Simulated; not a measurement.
# Mn2Cs2C6N6, PBE: a self-consistent calculation at fixed positions

Program: an electronic-structure code (development build), plane waves with its own PAW datasets. The cell matches entry 4314775 of the Crystallography Open Database, at 1.014 times its volume per atom.

## Input

Lengths are in Å, energies in eV and positions fractional. Keys for the starting density, mixing and convergence are left out.

```yaml
crystal:
  lattice:
    - [0.0, 5.328086, 5.328086]
    - [5.328086, 0.0, 5.328086]
    - [5.328086, 5.328086, 0.0]
  atoms:
    - { symbol: Mn, position: [0.0, 0.0, 0.0] }
    - { symbol: Mn, position: [0.5, 0.5, 0.5] }
    - { symbol: Cs, position: [0.25, 0.25, 0.25] }
    - { symbol: Cs, position: [0.75, 0.75, 0.75] }
    - { symbol: C, position: [0.68214, 0.31786, 0.31786] }
    - { symbol: C, position: [0.31786, 0.68214, 0.31786] }
    - { symbol: C, position: [0.31786, 0.68214, 0.68214] }
    - { symbol: C, position: [0.68214, 0.31786, 0.68214] }
    - { symbol: C, position: [0.31786, 0.31786, 0.68214] }
    - { symbol: C, position: [0.68214, 0.68214, 0.31786] }
    - { symbol: "N", position: [0.79359, 0.20641, 0.20641] }
    - { symbol: "N", position: [0.20641, 0.79359, 0.20641] }
    - { symbol: "N", position: [0.20641, 0.79359, 0.79359] }
    - { symbol: "N", position: [0.79359, 0.20641, 0.79359] }
    - { symbol: "N", position: [0.20641, 0.20641, 0.79359] }
    - { symbol: "N", position: [0.79359, 0.79359, 0.20641] }
kpoints:
  mp_grid: { grid: [3, 3, 3], shift: [0.0, 0.0, 0.0] }
magnetization:
  spin_polarized: false
scf:
  occupations: { method: fermi_dirac }
  lower_state_search: "off"
hamiltonian:
  pseudopotentials: { kind: paw }
  xc: pbe
basis:
  ecutwfc: 420
```

## Result

- Free energy: -22949.3781 eV per cell, -1434.3361 eV per atom (its zero depends on the PAW datasets)
- Energy extrapolated to zero smearing: -22949.2058 eV per cell
- Valence electrons: 102
- k-points at the start of the run: 4
- Spin: not polarised

Electrons near each atom are the smooth valence density's integral over a sphere (radii in Å: Mn 1.40, Cs 1.40, C 1.06, N 1.02). The spheres may overlap, only waves up to 11 Å⁻¹ are summed, and the values aren't ionic charges.

| Atom | Electrons |
|---|---|
| Mn 1 | 14.19 |
| Mn 2 | 16.01 |
| Cs 3 | 6.67 |
| Cs 4 | 6.67 |
| C 5 | 4.55 |
| C 6 | 4.55 |
| C 7 | 4.55 |
| C 8 | 4.55 |
| C 9 | 4.55 |
| C 10 | 4.55 |
| N 11 | 5.27 |
| N 12 | 5.27 |
| N 13 | 5.27 |
| N 14 | 5.27 |
| N 15 | 5.27 |
| N 16 | 5.27 |

Long-wave Fourier components of the smooth valence density, as its integral over the cell times exp(-iG·r), in electrons:

| h k l | d, Å | Re | Im |
|---|---|---|---|
| 0 0 1 | 6.152 | -1.36 | 0.00 |
| 0 1 0 | 6.152 | -1.36 | 0.00 |
| 1 0 0 | 6.152 | -1.36 | 0.00 |
| 1 1 1 | 6.152 | -1.36 | 0.00 |
| 0 1 1 | 5.328 | 33.4 | 0.00 |
| 1 0 1 | 5.328 | 33.4 | 0.00 |
| 1 1 0 | 5.328 | 33.4 | 0.00 |
| 1 2 1 | 3.768 | 24.7 | 0.00 |
| 2 1 1 | 3.768 | 24.7 | 0.00 |
| 0 1 -1 | 3.768 | 24.7 | 0.00 |
| 1 0 -1 | 3.768 | 24.7 | 0.00 |
| 1 1 2 | 3.768 | 24.7 | 0.00 |
| 1 -1 0 | 3.768 | 24.7 | 0.00 |
| 0 1 2 | 3.213 | -0.96 | 0.00 |

This state isn't known to be the ground state.
